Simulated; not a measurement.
# Pt4O8Cr2, a composed functional: a self-consistent calculation at fixed positions

Program: an electronic-structure code (development build), plane waves with its own PAW datasets. The cell is a known structure type with other elements put in, at an estimated volume. It was generated, and needn't be a real material.

## Input

Lengths are in Å, energies in eV and positions fractional. Keys for the starting density, mixing and convergence are left out.

```yaml
crystal:
  lattice:
    - [2.7716579, 4.37403723, 0.0]
    - [2.7716579, -4.37403723, 0.0]
    - [0.0, 0.0, -6.75656672]
  atoms:
    - { symbol: Pt, position: [0.1882, 0.8118, 0.75] }
    - { symbol: Pt, position: [0.8118, 0.1882, 0.25] }
    - { symbol: O, position: [0.72758, 0.81244, 0.75] }
    - { symbol: O, position: [0.27242, 0.18756, 0.25] }
    - { symbol: O, position: [0.81244, 0.72758, 0.25] }
    - { symbol: O, position: [0.18756, 0.27242, 0.75] }
    - { symbol: O, position: [0.24929, 0.75071, 0.43598] }
    - { symbol: O, position: [0.75071, 0.24929, 0.93598] }
    - { symbol: O, position: [0.75071, 0.24929, 0.56402] }
    - { symbol: O, position: [0.24929, 0.75071, 0.06402] }
    - { symbol: Pt, position: [0.5, 0.5, 0.0] }
    - { symbol: Pt, position: [0.5, 0.5, 0.5] }
    - { symbol: Cr, position: [0.85361, 0.14639, 0.75] }
    - { symbol: Cr, position: [0.14639, 0.85361, 0.25] }
kpoints:
  mp_grid: { grid: [4, 4, 3], shift: [0.5, 0.5, 0.5] }
magnetization:
  spin_polarized: false
scf:
  occupations: { method: fermi_dirac }
  lower_state_search: "off"
hamiltonian:
  pseudopotentials: { kind: paw }
  xc: { exchange: pbe, correlation: pbe }
basis:
  ecutwfc: 420
```

## Result

- Free energy: -61368.8238 eV per cell, -4383.4874 eV per atom (its zero depends on the PAW datasets)
- Energy extrapolated to zero smearing: -61368.6419 eV per cell
- Valence electrons: 148
- k-points at the start of the run: 12
- Spin: not polarised

Electrons near each atom are the smooth valence density's integral over a sphere (radii in Å: Pt 1.40, O 0.95, Cr 1.40). The spheres may overlap, only waves up to 11 Å⁻¹ are summed, and the values aren't ionic charges.

| Atom | Electrons |
|---|---|
| Pt 1 | 16.77 |
| Pt 2 | 16.77 |
| O 3 | 5.83 |
| O 4 | 5.83 |
| O 5 | 5.83 |
| O 6 | 5.83 |
| O 7 | 5.86 |
| O 8 | 5.86 |
| O 9 | 5.86 |
| O 10 | 5.86 |
| Pt 11 | 16.74 |
| Pt 12 | 16.74 |
| Cr 13 | 18.65 |
| Cr 14 | 18.65 |

Long-wave Fourier components of the smooth valence density, as its integral over the cell times exp(-iG·r), in electrons:

| h k l | d, Å | Re | Im |
|---|---|---|---|
| 0 1 0 | 4.682 | -1.30 | 0.00 |
| 1 0 0 | 4.682 | -1.30 | 0.00 |
| 1 -1 0 | 4.374 | -1.04 | 0.00 |
| 0 1 1 | 3.849 | 1.16 | 0.00 |
| 0 1 -1 | 3.849 | -1.16 | 0.00 |
| 1 0 1 | 3.849 | -1.16 | 0.00 |
| 1 0 -1 | 3.849 | 1.16 | 0.00 |
| 1 -1 1 | 3.672 | -12.2 | 0.00 |
| 1 -1 -1 | 3.672 | 12.2 | 0.00 |
| 0 0 2 | 3.378 | -25.9 | 0.00 |
| 1 1 0 | 2.772 | 57.9 | 0.00 |
| 0 1 2 | 2.740 | -40.0 | 0.00 |
| 0 1 -2 | 2.740 | -40.0 | 0.00 |
| 1 0 2 | 2.740 | -40.0 | 0.00 |

This state isn't known to be the ground state.
